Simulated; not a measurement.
# Ni3Se2Pb2, r2SCAN: a self-consistent calculation at fixed positions

Program: an electronic-structure code (development build), plane waves with its own PAW datasets. The cell matches entry 8104159 of the Crystallography Open Database, at 0.981 times its volume per atom.

## Input

Lengths are in Å, energies in eV and positions fractional. Keys for the starting density, mixing and convergence are left out.

```yaml
crystal:
  lattice:
    - [2.79057847, 1.61113961, 4.73186557]
    - [-2.79057847, 1.61113961, 4.73186557]
    - [0.0, -3.22227922, 4.73186557]
  atoms:
    - { symbol: Ni, position: [0.0, 0.0, 0.5] }
    - { symbol: Ni, position: [0.5, 0.0, 0.0] }
    - { symbol: Ni, position: [0.0, 0.5, 0.0] }
    - { symbol: Se, position: [0.2809, 0.2809, 0.2809] }
    - { symbol: Se, position: [0.7191, 0.7191, 0.7191] }
    - { symbol: Pb, position: [0.5, 0.5, 0.5] }
    - { symbol: Pb, position: [0.0, 0.0, 0.0] }
kpoints:
  mp_grid: { grid: [4, 4, 4], shift: [0.0, 0.0, 0.0] }
magnetization:
  spin_polarized: false
scf:
  occupations: { method: methfessel_paxton, width: 0.215 }
  lower_state_search: "off"
hamiltonian:
  pseudopotentials: { kind: paw }
  xc: r2scan
basis:
  ecutwfc: 500
```

## Result

- Free energy: -52335.6909 eV per cell, -7476.5273 eV per atom (its zero depends on the PAW datasets)
- Energy extrapolated to zero smearing: -52335.6934 eV per cell
- Valence electrons: 114
- k-points at the start of the run: 13
- Spin: not polarised

Electrons near each atom are the smooth valence density's integral over a sphere (radii in Å: Ni 1.38, Se 1.40, Pb 1.40). The spheres may overlap, only waves up to 11 Å⁻¹ are summed, and the values aren't ionic charges.

| Atom | Electrons |
|---|---|
| Ni 1 | 17.82 |
| Ni 2 | 17.82 |
| Ni 3 | 17.82 |
| Se 4 | 15.26 |
| Se 5 | 15.26 |
| Pb 6 | 12.06 |
| Pb 7 | 11.92 |

Long-wave Fourier components of the smooth valence density, as its integral over the cell times exp(-iG·r), in electrons:

| h k l | d, Å | Re | Im |
|---|---|---|---|
| 1 1 1 | 4.732 | -33.1 | 0.00 |
| 0 0 1 | 4.575 | 10.7 | 0.00 |
| 0 1 0 | 4.575 | 10.7 | 0.00 |
| 1 0 0 | 4.575 | 10.7 | 0.00 |
| 0 1 1 | 3.995 | -19.7 | 0.00 |
| 1 0 1 | 3.995 | -19.7 | 0.00 |
| 1 1 0 | 3.995 | -19.7 | 0.00 |
| 1 1 2 | 2.861 | 15.9 | 0.00 |
| 1 2 1 | 2.861 | 15.9 | 0.00 |
| 2 1 1 | 2.861 | 15.9 | 0.00 |
| 0 1 -1 | 2.791 | 21.3 | 0.00 |
| 1 0 -1 | 2.791 | 21.3 | 0.00 |
| 1 -1 0 | 2.791 | 21.3 | 0.00 |
| 1 2 2 | 2.448 | -3.48 | 0.00 |

This state isn't known to be the ground state.
